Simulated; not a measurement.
# SeO4Zn, a composed functional: a self-consistent calculation at fixed positions

Program: an electronic-structure code (development build), plane waves with its own PAW datasets. The cell is a known structure type with other elements put in, at an estimated volume. It was generated, and needn't be a real material.

## Input

Lengths are in Å, energies in eV and positions fractional. Keys for the starting density, mixing and convergence are left out.

```yaml
crystal:
  lattice:
    - [0.0, 3.724726, 3.724726]
    - [3.724726, 0.0, 3.724726]
    - [3.724726, 3.724726, 0.0]
  atoms:
    - { symbol: Se, position: [0.0, 0.0, 0.0] }
    - { symbol: O, position: [0.88, 0.88, 0.88] }
    - { symbol: O, position: [0.88, 0.88, 0.36] }
    - { symbol: O, position: [0.36, 0.88, 0.88] }
    - { symbol: O, position: [0.88, 0.36, 0.88] }
    - { symbol: Zn, position: [0.75, 0.75, 0.75] }
kpoints:
  mp_grid: { grid: [4, 4, 4], shift: [0.0, 0.0, 0.0] }
magnetization:
  spin_polarized: false
scf:
  occupations: { method: fermi_dirac }
  lower_state_search: "off"
hamiltonian:
  pseudopotentials: { kind: paw }
  xc:
    exchange: { pbe: { weight: 1.0, kappa: 0.772, mu: 0.1138 } }
    correlation: lda
basis:
  ecutwfc: 420
```

## Result

- Free energy: -11011.7289 eV per cell, -1835.2882 eV per atom (its zero depends on the PAW datasets)
- Energy extrapolated to zero smearing: -11011.7289 eV per cell
- Valence electrons: 52
- k-points at the start of the run: 8
- Spin: not polarised

Electrons near each atom are the smooth valence density's integral over a sphere (radii in Å: Se 1.40, O 0.95, Zn 1.40). The spheres may overlap, only waves up to 11 Å⁻¹ are summed, and the values aren't ionic charges.

| Atom | Electrons |
|---|---|
| Se 1 | 20.04 |
| O 2 | 6.13 |
| O 3 | 6.13 |
| O 4 | 6.13 |
| O 5 | 6.13 |
| Zn 6 | 14.40 |

Long-wave Fourier components of the smooth valence density, as the integral over the cell of the density times exp(-iG·r), in electrons:

| h k l | d, Å | Re | Im |
|---|---|---|---|
| 0 1 0 | 4.301 | 20.7 | 16.5 |
| 1 0 0 | 4.301 | 20.7 | 16.5 |
| 0 0 1 | 4.301 | 20.7 | 16.5 |
| 1 1 1 | 4.301 | 20.7 | -16.5 |
| 0 1 1 | 3.725 | 3.82 | 0.00 |
| 1 0 1 | 3.725 | 3.82 | 0.00 |
| 1 1 0 | 3.725 | 3.82 | 0.00 |
| 1 -1 0 | 2.634 | 17.4 | 0.00 |
| 0 1 -1 | 2.634 | 17.4 | 0.00 |
| 1 0 -1 | 2.634 | 17.4 | 0.00 |
| 1 2 1 | 2.634 | 17.4 | 0.00 |
| 2 1 1 | 2.634 | 17.4 | 0.00 |
| 1 1 2 | 2.634 | 17.4 | 0.00 |
| 1 -1 1 | 2.246 | 3.78 | 1.87 |

This state isn't known to be the ground state.
